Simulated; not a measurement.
# HoN, r2SCAN: a self-consistent calculation at fixed positions

Program: an electronic-structure code (development build), plane waves with its own PAW datasets. The cell is a known structure type with other elements put in, at an estimated volume. It was generated, and needn't be a real material.

## Input

Lengths are in Å, energies in eV and positions fractional. Keys for the starting density, mixing and convergence are left out.

```yaml
crystal:
  lattice:
    - [0.0, 2.483842, 2.483842]
    - [2.483842, 0.0, 2.483842]
    - [2.483842, 2.483842, 0.0]
  atoms:
    - { symbol: Ho, position: [0.0, 0.0, 0.0] }
    - { symbol: "N", position: [0.5, 0.5, 0.5] }
kpoints:
  mp_grid: { grid: [6, 6, 6], shift: [0.0, 0.0, 0.0] }
magnetization:
  spin_polarized: false
scf:
  occupations: { method: fermi_dirac }
  lower_state_search: standard
hamiltonian:
  pseudopotentials: { kind: paw }
  xc: r2scan
basis:
  ecutwfc: 500
```

## Result

- Free energy: -11715.9776 eV per cell, -5857.9888 eV per atom (its zero depends on the PAW datasets)
- Energy extrapolated to zero smearing: -11715.8130 eV per cell
- Valence electrons: 26
- k-points at the start of the run: 112 (the crystal's symmetry wasn't imposed)
- Spin: not polarised

Electrons near each atom are the smooth valence density's integral over a sphere (radii in Å: Ho 1.40, N 1.02). The spheres may overlap, only waves up to 11 Å⁻¹ are summed, and the values aren't ionic charges.

| Atom | Electrons |
|---|---|
| Ho 1 | 18.93 |
| N 2 | 4.79 |

Long-wave Fourier components of the smooth valence density, as its integral over the cell times exp(-iG·r), in electrons:

| h k l | d, Å | Re | Im |
|---|---|---|---|
| 0 0 1 | 2.868 | 9.71 | 0.00 |
| 0 1 0 | 2.868 | 9.72 | 0.00 |
| 1 0 0 | 2.868 | 9.71 | 0.00 |
| 1 1 1 | 2.868 | 9.71 | 0.00 |
| 0 1 1 | 2.484 | 14.6 | 0.00 |
| 1 0 1 | 2.484 | 14.6 | 0.00 |
| 1 1 0 | 2.484 | 14.6 | 0.00 |
| 0 1 -1 | 1.756 | 9.30 | 0.00 |
| 1 0 -1 | 1.756 | 9.30 | 0.00 |
| 1 1 2 | 1.756 | 9.30 | 0.00 |
| 1 2 1 | 1.756 | 9.30 | 0.00 |
| 1 -1 0 | 1.756 | 9.30 | 0.00 |
| 2 1 1 | 1.756 | 9.30 | 0.00 |
| 0 1 2 | 1.498 | 4.99 | 0.00 |

This state isn't known to be the ground state.
